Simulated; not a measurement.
# O8H4P2Cs2, a composed functional: a self-consistent calculation at fixed positions

Program: an electronic-structure code (development build), plane waves with its own PAW datasets. The cell is strained, with displaced atoms. It was generated, and needn't be a real material.

## Input

Lengths are in Å, energies in eV and positions fractional. Keys for the starting density, mixing and convergence are left out.

```yaml
crystal:
  lattice:
    - [7.94185, -0.188896, -0.03]
    - [-0.152392, 6.641984, 0.118029]
    - [-1.509412, 0.121436, 4.765005]
  atoms:
    - { symbol: O, position: [0.321806, 0.748614, 0.843947] }
    - { symbol: O, position: [0.67624, 0.246693, 0.156606] }
    - { symbol: H, position: [0.346198, 0.745683, 0.196877] }
    - { symbol: H, position: [0.653163, 0.248074, 0.804604] }
    - { symbol: P, position: [0.243189, 0.750268, 0.533126] }
    - { symbol: P, position: [0.763679, 0.246914, 0.466175] }
    - { symbol: O, position: [0.390707, 0.748551, 0.390464] }
    - { symbol: O, position: [0.608258, 0.25145, 0.609395] }
    - { symbol: H, position: [0.998963, 0.497312, 0.50403] }
    - { symbol: H, position: [0.996693, 0.003807, 0.494957] }
    - { symbol: O, position: [0.131569, 0.554748, 0.426198] }
    - { symbol: O, position: [0.87566, 0.052378, 0.587437] }
    - { symbol: O, position: [0.87288, 0.445082, 0.584704] }
    - { symbol: O, position: [0.127597, 0.940932, 0.412799] }
    - { symbol: Cs, position: [0.266967, 0.24964, 0.037793] }
    - { symbol: Cs, position: [0.730455, 0.751014, 0.96188] }
kpoints:
  mp_grid: { grid: [3, 3, 4], shift: [0.0, 0.0, 0.0] }
magnetization:
  spin_polarized: false
scf:
  occupations: { method: fermi_dirac }
  lower_state_search: "off"
hamiltonian:
  pseudopotentials: { kind: paw }
  xc: { exchange: { b88: 0.26, slater: 0.74 }, correlation: pbesol }
basis:
  ecutwfc: 420
```

## Result

- Free energy: -16991.0339 eV per cell, -1061.9396 eV per atom (its zero depends on the PAW datasets)
- Energy extrapolated to zero smearing: -16991.0339 eV per cell
- Valence electrons: 80
- k-points at the start of the run: 19
- Spin: not polarised

Electrons near each atom are the smooth valence density's integral over a sphere (radii in Å: O 0.95, H 0.66, P 1.39, Cs 1.40). The spheres may overlap, only waves up to 11 Å⁻¹ are summed, and the values aren't ionic charges.

| Atom | Electrons |
|---|---|
| O 1 | 5.88 |
| O 2 | 5.87 |
| H 3 | 1.16 |
| H 4 | 1.14 |
| P 5 | 9.71 |
| P 6 | 9.26 |
| O 7 | 6.07 |
| O 8 | 6.00 |
| H 9 | 0.74 |
| H 10 | 0.66 |
| O 11 | 5.87 |
| O 12 | 5.83 |
| O 13 | 5.86 |
| O 14 | 5.82 |
| Cs 15 | 6.66 |
| Cs 16 | 6.66 |

Long-wave Fourier components of the smooth valence density, as its integral over the cell times exp(-iG·r), in electrons:

| h k l | d, Å | Re | Im |
|---|---|---|---|
| 1 0 0 | 7.559 | 1.61 | -0.31 |
| 0 1 0 | 6.633 | 0.05 | 0.21 |
| 1 -1 0 | 5.071 | -17.9 | 0.40 |
| 1 1 0 | 4.904 | 18.2 | 0.27 |
| 0 0 1 | 4.757 | -17.1 | 0.31 |
| 1 0 -1 | 4.727 | -6.07 | -0.01 |
| 1 -1 -1 | 3.956 | 18.4 | 0.06 |
| 0 1 1 | 3.933 | -0.25 | -0.59 |
| 0 1 -1 | 3.802 | 0.92 | 0.20 |
| 2 0 0 | 3.779 | -17.1 | -0.01 |
| 1 1 -1 | 3.751 | -17.2 | 0.01 |
| 1 0 1 | 3.566 | -16.3 | 0.54 |
| 2 0 -1 | 3.528 | -0.32 | -0.36 |
| 2 -1 0 | 3.333 | 9.62 | 0.27 |

This state isn't known to be the ground state.
